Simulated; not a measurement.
# Si2PrIn3, r2SCAN: a self-consistent calculation at fixed positions

Program: an electronic-structure code (development build), plane waves with its own PAW datasets. The cell is a known structure type with other elements put in, at an estimated volume. It was generated, and needn't be a real material.

## Input

Lengths are in Å, energies in eV and positions fractional. Keys for the starting density, mixing and convergence are left out.

```yaml
crystal:
  lattice:
    - [6.190796, 0.0, 0.0]
    - [-3.095398, 5.361392, 0.0]
    - [0.0, 0.0, 3.995919]
  atoms:
    - { symbol: Si, position: [0.3333, 0.6667, 0.0] }
    - { symbol: Si, position: [0.6666, 0.3333, 0.0] }
    - { symbol: Pr, position: [0.0, 0.0, 0.0] }
    - { symbol: In, position: [0.5, 0.0, 0.5] }
    - { symbol: In, position: [0.5, 0.5, 0.5] }
    - { symbol: In, position: [0.0, 0.5, 0.5] }
kpoints:
  mp_grid: { grid: [4, 4, 5], shift: [0.0, 0.0, 0.5] }
magnetization:
  spin_polarized: false
scf:
  occupations: { method: fermi_dirac, width: 0.0679 }
hamiltonian:
  pseudopotentials: { kind: paw }
  xc: r2scan
basis:
  ecutwfc: 500
```

## Result

- Free energy: -25060.0411 eV per cell, -4176.6735 eV per atom (its zero depends on the PAW datasets)
- Energy extrapolated to zero smearing: -25059.9407 eV per cell
- Valence electrons: 60
- k-points at the start of the run: 42 (the crystal's symmetry wasn't imposed)
- Spin: not polarised

Electrons near each atom are the smooth valence density's integral over a sphere (radii in Å: Si 1.40, Pr 1.40, In 1.40). The spheres may overlap, only waves up to 11 Å⁻¹ are summed, and the values aren't ionic charges.

| Atom | Electrons |
|---|---|
| Si 1 | 3.41 |
| Si 2 | 3.41 |
| Pr 3 | 10.34 |
| In 4 | 11.64 |
| In 5 | 11.64 |
| In 6 | 11.64 |

Long-wave Fourier components of the smooth valence density, as its integral over the cell times exp(-iG·r), in electrons:

| h k l | d, Å | Re | Im |
|---|---|---|---|
| 0 1 0 | 5.361 | -3.84 | 0.00 |
| 1 0 0 | 5.361 | -3.84 | 0.00 |
| 1 -1 0 | 5.361 | -3.84 | 0.00 |
| 0 0 1 | 3.996 | -16.2 | 0.00 |
| 0 1 1 | 3.204 | 12.7 | 0.00 |
| 0 1 -1 | 3.204 | 12.7 | 0.00 |
| 1 0 1 | 3.204 | 12.7 | 0.00 |
| 1 0 -1 | 3.204 | 12.7 | 0.00 |
| 1 -1 1 | 3.204 | 12.7 | 0.00 |
| 1 -1 -1 | 3.204 | 12.7 | 0.00 |
| 1 1 0 | 3.095 | 0.39 | 0.00 |
| 1 -2 0 | 3.095 | 0.39 | 0.00 |
| 2 -1 0 | 3.095 | 0.39 | 0.00 |
| 0 2 0 | 2.681 | 24.3 | 0.00 |

This state isn't known to be the ground state.
